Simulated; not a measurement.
# Sn2Co6Y6, r2SCAN: a self-consistent calculation at fixed positions

Program: an electronic-structure code (development build), plane waves with its own PAW datasets. The cell is a known structure type with other elements put in, then strained and with its atoms displaced. It was generated, and needn't be a real material.

## Input

Lengths are in Å, energies in eV and positions fractional. Keys for the starting density, mixing and convergence are left out.

```yaml
crystal:
  lattice:
    - [4.08483, -0.041277, 0.056026]
    - [2.093332, -5.344368, 0.023016]
    - [-0.177866, -0.012861, -13.875353]
  atoms:
    - { symbol: Sn, position: [0.008532, 0.974025, 0.023267] }
    - { symbol: Sn, position: [0.091096, 0.977179, 0.537298] }
    - { symbol: Co, position: [0.729066, 0.580426, 0.746408] }
    - { symbol: Co, position: [0.357274, 0.38767, 0.241649] }
    - { symbol: "Y", position: [0.001959, 0.984005, 0.74918] }
    - { symbol: "Y", position: [0.941094, 0.063993, 0.265181] }
    - { symbol: Co, position: [0.548059, 0.897583, 0.916902] }
    - { symbol: Co, position: [0.469871, 0.17657, 0.423087] }
    - { symbol: Co, position: [0.456777, 0.13904, 0.106542] }
    - { symbol: Co, position: [0.639669, 0.810961, 0.58168] }
    - { symbol: "Y", position: [0.335773, 0.374834, 0.915618] }
    - { symbol: "Y", position: [0.746059, 0.573848, 0.383488] }
    - { symbol: "Y", position: [0.633825, 0.600878, 0.076163] }
    - { symbol: "Y", position: [0.259369, 0.377536, 0.589737] }
kpoints:
  mp_grid: { grid: [5, 4, 2], shift: [0.0, 0.5, 0.5] }
magnetization:
  spin_polarized: false
scf:
  occupations: { method: fermi_dirac }
  lower_state_search: "off"
hamiltonian:
  pseudopotentials: { kind: paw }
  xc: r2scan
basis:
  ecutwfc: 500
```

## Result

- Free energy: -66021.9569 eV per cell, -4715.8541 eV per atom (its zero depends on the PAW datasets)
- Energy extrapolated to zero smearing: -66021.7015 eV per cell
- Valence electrons: 196
- k-points at the start of the run: 20
- Spin: not polarised

Electrons near each atom are the smooth valence density's integral over a sphere (radii in Å: Sn 1.40, Co 1.39, Y 1.40). The spheres may overlap, only waves up to 11 Å⁻¹ are summed, and the values aren't ionic charges.

| Atom | Electrons |
|---|---|
| Sn 1 | 12.68 |
| Sn 2 | 12.76 |
| Co 3 | 16.32 |
| Co 4 | 16.66 |
| Y 5 | 8.81 |
| Y 6 | 8.95 |
| Co 7 | 16.71 |
| Co 8 | 16.58 |
| Co 9 | 16.84 |
| Co 10 | 17.03 |
| Y 11 | 8.90 |
| Y 12 | 8.83 |
| Y 13 | 8.97 |
| Y 14 | 8.99 |

Long-wave Fourier components of the smooth valence density, as its integral over the cell times exp(-iG·r), in electrons:

| h k l | d, Å | Re | Im |
|---|---|---|---|
| 0 0 1 | 13.872 | -0.41 | -1.29 |
| 0 0 2 | 6.936 | 16.7 | -10.9 |
| 0 1 0 | 5.323 | 22.3 | -6.62 |
| 0 1 1 | 4.973 | -29.9 | 1.19 |
| 0 1 -1 | 4.966 | 41.8 | -1.52 |
| 0 0 3 | 4.624 | 0.26 | 4.98 |
| 0 1 2 | 4.227 | 40.0 | 2.50 |
| 0 1 -2 | 4.218 | 29.6 | 11.4 |
| 1 1 0 | 3.838 | -28.7 | 7.39 |
| 1 0 0 | 3.788 | -38.0 | 7.23 |
| 1 1 -1 | 3.722 | -25.1 | 9.59 |
| 1 0 -1 | 3.678 | 11.3 | -14.5 |
| 1 1 1 | 3.676 | 32.7 | -5.72 |
| 1 0 1 | 3.630 | -26.9 | 8.93 |

This state isn't known to be the ground state.
